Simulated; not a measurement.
# PrPt3, a composed functional: a self-consistent calculation at fixed positions

Program: an electronic-structure code (development build), plane waves with its own PAW datasets. The system is an isolated atom, molecule or cluster in a periodic box.

## Input

Lengths are in Å, energies in eV and positions fractional. Keys for the starting density, mixing and convergence are left out.

```yaml
crystal:
  lattice:
    - [13.756021, 0.0, 0.0]
    - [0.0, 13.756021, 0.0]
    - [0.0, 0.0, 13.756021]
  atoms:
    - { symbol: Pr, position: [0.5, 0.5, 0.5] }
    - { symbol: Pt, position: [0.652515606, 0.463729696, 0.642683124] }
    - { symbol: Pt, position: [0.652515606, 0.463729696, 0.357316876] }
    - { symbol: Pt, position: [0.392331214, 0.613947328, 0.357316876] }
kpoints:
  mp_grid: { grid: [1, 1, 1], shift: [0.0, 0.0, 0.0] }
magnetization:
  spin_polarized: false
scf:
  occupations: { method: fermi_dirac }
  lower_state_search: standard
hamiltonian:
  pseudopotentials: { kind: paw }
  xc: { exchange: r2scan, correlation: pbesol }
basis:
  ecutwfc: 500
```

## Result

- Free energy: -44597.4479 eV per cell, -11149.3620 eV per atom (its zero depends on the PAW datasets)
- Energy extrapolated to zero smearing: -44597.1842 eV per cell
- Valence electrons: 67
- k-points at the start of the run: 1
- Spin: not polarised

Electrons near each atom are the smooth valence density's integral over a sphere (radii in Å: Pr 1.40, Pt 1.40). The spheres may overlap, only waves up to 11 Å⁻¹ are summed, and the values aren't ionic charges.

| Atom | Electrons |
|---|---|
| Pr 1 | 10.32 |
| Pt 2 | 16.69 |
| Pt 3 | 16.67 |
| Pt 4 | 16.70 |

Long-wave Fourier components of the smooth valence density, as its integral over the cell times exp(-iG·r), in electrons:

| h k l | d, Å | Re | Im |
|---|---|---|---|
| 0 0 1 | 13.756 | -45.1 | -13.9 |
| 0 1 0 | 13.756 | -59.7 | 3.70 |
| 1 0 0 | 13.756 | -46.1 | 17.9 |
| 0 1 1 | 9.727 | 49.4 | 7.93 |
| 0 1 -1 | 9.727 | 31.7 | -12.5 |
| 1 0 1 | 9.727 | 23.7 | -0.44 |
| 1 0 -1 | 9.727 | 40.7 | -21.6 |
| 1 1 0 | 9.727 | 54.3 | -23.7 |
| 1 -1 0 | 9.727 | 27.5 | -14.9 |
| 1 1 1 | 7.942 | -37.6 | 1.45 |
| 1 1 -1 | 7.942 | -36.7 | 27.7 |
| 1 -1 1 | 7.942 | -7.56 | 6.72 |
| 1 -1 -1 | 7.942 | -33.7 | 11.6 |
| 0 0 2 | 6.878 | -0.20 | 16.1 |

This state isn't known to be the ground state.
